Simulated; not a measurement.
# CuN, a composed functional: a self-consistent calculation at fixed positions

Program: an electronic-structure code (development build), plane waves with its own PAW datasets. The cell is a known structure type with other elements put in, at an estimated volume. It was generated, and needn't be a real material.

## Input

Lengths are in Å, energies in eV and positions fractional. Keys for the starting density, mixing and convergence are left out.

```yaml
crystal:
  lattice:
    - [0.0, 2.157198, 2.157198]
    - [2.157198, 0.0, 2.157198]
    - [2.157198, 2.157198, 0.0]
  atoms:
    - { symbol: Cu, position: [0.0, 0.0, 0.0], spin: 1.0 }
    - { symbol: "N", position: [0.5, 0.5, 0.5] }
kpoints:
  mp_grid: { grid: [7, 7, 7], shift: [0, 0, 0] }
magnetization:
  spin_polarized: true
scf:
  occupations: { method: fermi_dirac, width: 0.0133 }
hamiltonian:
  pseudopotentials: { kind: paw }
  xc:
    exchange: pbe
    correlation: pbe
    exx: { coeff: 0.444, omega: 0.292 }
basis:
  ecutwfc: 420
```

## Result

- Free energy: -7004.0668 eV per cell, -3502.0334 eV per atom (its zero depends on the PAW datasets)
- Energy extrapolated to zero smearing: -7004.0667 eV per cell
- Valence electrons: 24
- k-points at the start of the run: 20
- Spin: collinear
- Total spin moment of the cell: about 0.0 μB

Electrons near each atom are the smooth valence density's integral over a sphere (radii in Å: Cu 1.40, N 1.02). The spheres may overlap, only waves up to 11 Å⁻¹ are summed, and the values aren't ionic charges. The spin moments are the program's own, from other spheres that don't overlap.

| Atom | Electrons | Spin moment, μB |
|---|---|---|
| Cu 1 | 18.63 | 0.71 |
| N 2 | 4.68 | -0.70 |

Long-wave Fourier components of the smooth valence density, as its integral over the cell times exp(-iG·r), in electrons:

| h k l | d, Å | Re | Im |
|---|---|---|---|
| 0 0 1 | 2.491 | 10.3 | 0.00 |
| 0 1 0 | 2.491 | 10.3 | 0.00 |
| 1 0 0 | 2.491 | 10.3 | 0.00 |
| 1 1 1 | 2.491 | 10.3 | 0.00 |
| 0 1 1 | 2.157 | 14.3 | 0.00 |
| 1 0 1 | 2.157 | 14.2 | 0.00 |
| 1 1 0 | 2.157 | 14.3 | 0.00 |
| 0 1 -1 | 1.525 | 9.79 | 0.00 |
| 1 0 -1 | 1.525 | 9.91 | 0.00 |
| 1 1 2 | 1.525 | 9.79 | 0.00 |
| 1 2 1 | 1.525 | 9.91 | 0.00 |
| 1 -1 0 | 1.525 | 9.79 | 0.00 |
| 2 1 1 | 1.525 | 9.79 | 0.00 |
| 0 1 2 | 1.301 | 6.61 | 0.00 |

A later search on this cell and these settings reached a state 94 meV per atom lower, so the state above isn't the ground state.
